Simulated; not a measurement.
# Si2S4, PBE: a self-consistent calculation at fixed positions

Program: an electronic-structure code (development build), plane waves with its own PAW datasets. The cell is a known structure type with other elements put in, then strained and with its atoms displaced. It was generated, and needn't be a real material.

## Input

Lengths are in Å, energies in eV and positions fractional. Keys for the starting density, mixing and convergence are left out.

```yaml
crystal:
  lattice:
    - [4.988134, -0.069442, -0.012453]
    - [-0.069442, 5.102952, 0.081929]
    - [-0.007945, 0.052272, 3.24207]
  atoms:
    - { symbol: Si, position: [0.984598, 0.9985, 0.999175] }
    - { symbol: Si, position: [0.509962, 0.519065, 0.513641] }
    - { symbol: S, position: [0.308048, 0.297429, 0.98977] }
    - { symbol: S, position: [0.193563, 0.808105, 0.523264] }
    - { symbol: S, position: [0.690821, 0.69122, 0.996699] }
    - { symbol: S, position: [0.794452, 0.207078, 0.484742] }
kpoints:
  mp_grid: { grid: [4, 4, 6], shift: [0.5, 0.5, 0.5] }
magnetization:
  spin_polarized: false
scf:
  occupations: { method: gaussian, width: 0.0152 }
  lower_state_search: "off"
hamiltonian:
  pseudopotentials: { kind: paw }
  xc: pbe
basis:
  ecutwfc: 420
```

## Result

- Free energy: -4879.0869 eV per cell, -813.1812 eV per atom (its zero depends on the PAW datasets)
- Energy extrapolated to zero smearing: -4879.0869 eV per cell
- Valence electrons: 32
- k-points at the start of the run: 48
- Spin: not polarised

Electrons near each atom are the smooth valence density's integral over a sphere (radii in Å: Si 1.40, S 1.32). The spheres may overlap, only waves up to 11 Å⁻¹ are summed, and the values aren't ionic charges.

| Atom | Electrons |
|---|---|
| Si 1 | 4.65 |
| Si 2 | 4.87 |
| S 3 | 5.76 |
| S 4 | 5.78 |
| S 5 | 6.00 |
| S 6 | 5.80 |

Long-wave Fourier components of the smooth valence density, as its integral over the cell times exp(-iG·r), in electrons:

| h k l | d, Å | Re | Im |
|---|---|---|---|
| 0 1 0 | 5.099 | -0.12 | 0.03 |
| 1 0 0 | 4.987 | -0.44 | 0.44 |
| 1 -1 0 | 3.615 | 4.37 | -0.46 |
| 1 1 0 | 3.518 | 4.41 | -0.33 |
| 0 0 1 | 3.241 | 0.04 | 0.54 |
| 0 1 1 | 2.776 | -1.79 | -0.11 |
| 1 0 -1 | 2.723 | -2.10 | 0.05 |
| 1 0 1 | 2.712 | -0.91 | -0.11 |
| 0 1 -1 | 2.696 | -0.95 | 0.04 |
| 0 2 0 | 2.550 | -4.75 | -0.07 |
| 2 0 0 | 2.493 | -4.36 | -0.23 |
| 1 -1 -1 | 2.445 | 6.05 | -0.03 |
| 1 1 1 | 2.406 | -5.93 | 0.09 |
| 1 -1 1 | 2.383 | 6.12 | 0.28 |

This state isn't known to be the ground state.
